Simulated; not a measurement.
# Pb2Ga2B2, r2SCAN: a self-consistent calculation at fixed positions

Program: an electronic-structure code (development build), plane waves with its own PAW datasets. The cell is a known structure type with other elements put in, at an estimated volume. It was generated, and needn't be a real material.

## Input

Lengths are in Å, energies in eV and positions fractional. Keys for the starting density, mixing and convergence are left out.

```yaml
crystal:
  lattice:
    - [3.321078, 0.0, 0.0]
    - [0.0, 3.321078, 0.0]
    - [0.0, 0.0, 8.373916]
  atoms:
    - { symbol: Pb, position: [0.75, 0.75, 0.73063] }
    - { symbol: Pb, position: [0.25, 0.25, 0.26937] }
    - { symbol: Ga, position: [0.25, 0.25, 0.9146] }
    - { symbol: Ga, position: [0.75, 0.75, 0.0854] }
    - { symbol: B, position: [0.75, 0.75, 0.4152] }
    - { symbol: B, position: [0.25, 0.25, 0.5848] }
kpoints:
  mp_grid: { grid: [5, 5, 2], shift: [0.0, 0.0, 0.0] }
magnetization:
  spin_polarized: false
scf:
  occupations: { method: fermi_dirac, width: 0.0289 }
  lower_state_search: "off"
hamiltonian:
  pseudopotentials: { kind: paw }
  xc: r2scan
basis:
  ecutwfc: 500
```

## Result

- Free energy: -31726.5283 eV per cell, -5287.7547 eV per atom (its zero depends on the PAW datasets)
- Energy extrapolated to zero smearing: -31726.5225 eV per cell
- Valence electrons: 60
- k-points at the start of the run: 12
- Spin: not polarised

Electrons near each atom are the smooth valence density's integral over a sphere (radii in Å: Pb 1.40, Ga 1.40, B 1.15). The spheres may overlap, only waves up to 11 Å⁻¹ are summed, and the values aren't ionic charges.

| Atom | Electrons |
|---|---|
| Pb 1 | 12.22 |
| Pb 2 | 12.22 |
| Ga 3 | 12.21 |
| Ga 4 | 12.21 |
| B 5 | 2.31 |
| B 6 | 2.31 |

Long-wave Fourier components of the smooth valence density, as its integral over the cell times exp(-iG·r), in electrons:

| h k l | d, Å | Re | Im |
|---|---|---|---|
| 0 0 1 | 8.374 | 13.3 | 0.00 |
| 0 0 2 | 4.187 | -7.09 | 0.00 |
| 0 1 1 | 3.087 | -4.46 | 0.00 |
| 0 1 -1 | 3.087 | 4.46 | 0.00 |
| 1 0 1 | 3.087 | -4.46 | 0.00 |
| 1 0 -1 | 3.087 | 4.46 | 0.00 |
| 0 0 3 | 2.791 | 4.43 | 0.00 |
| 0 1 2 | 2.602 | 16.0 | 0.00 |
| 0 1 -2 | 2.602 | -16.0 | 0.00 |
| 1 0 2 | 2.602 | 16.0 | 0.00 |
| 1 0 -2 | 2.602 | -16.0 | 0.00 |
| 1 1 0 | 2.348 | -28.1 | 0.00 |
| 1 -1 0 | 2.348 | 28.1 | 0.00 |
| 1 1 1 | 2.261 | -10.7 | 0.00 |

This state isn't known to be the ground state.
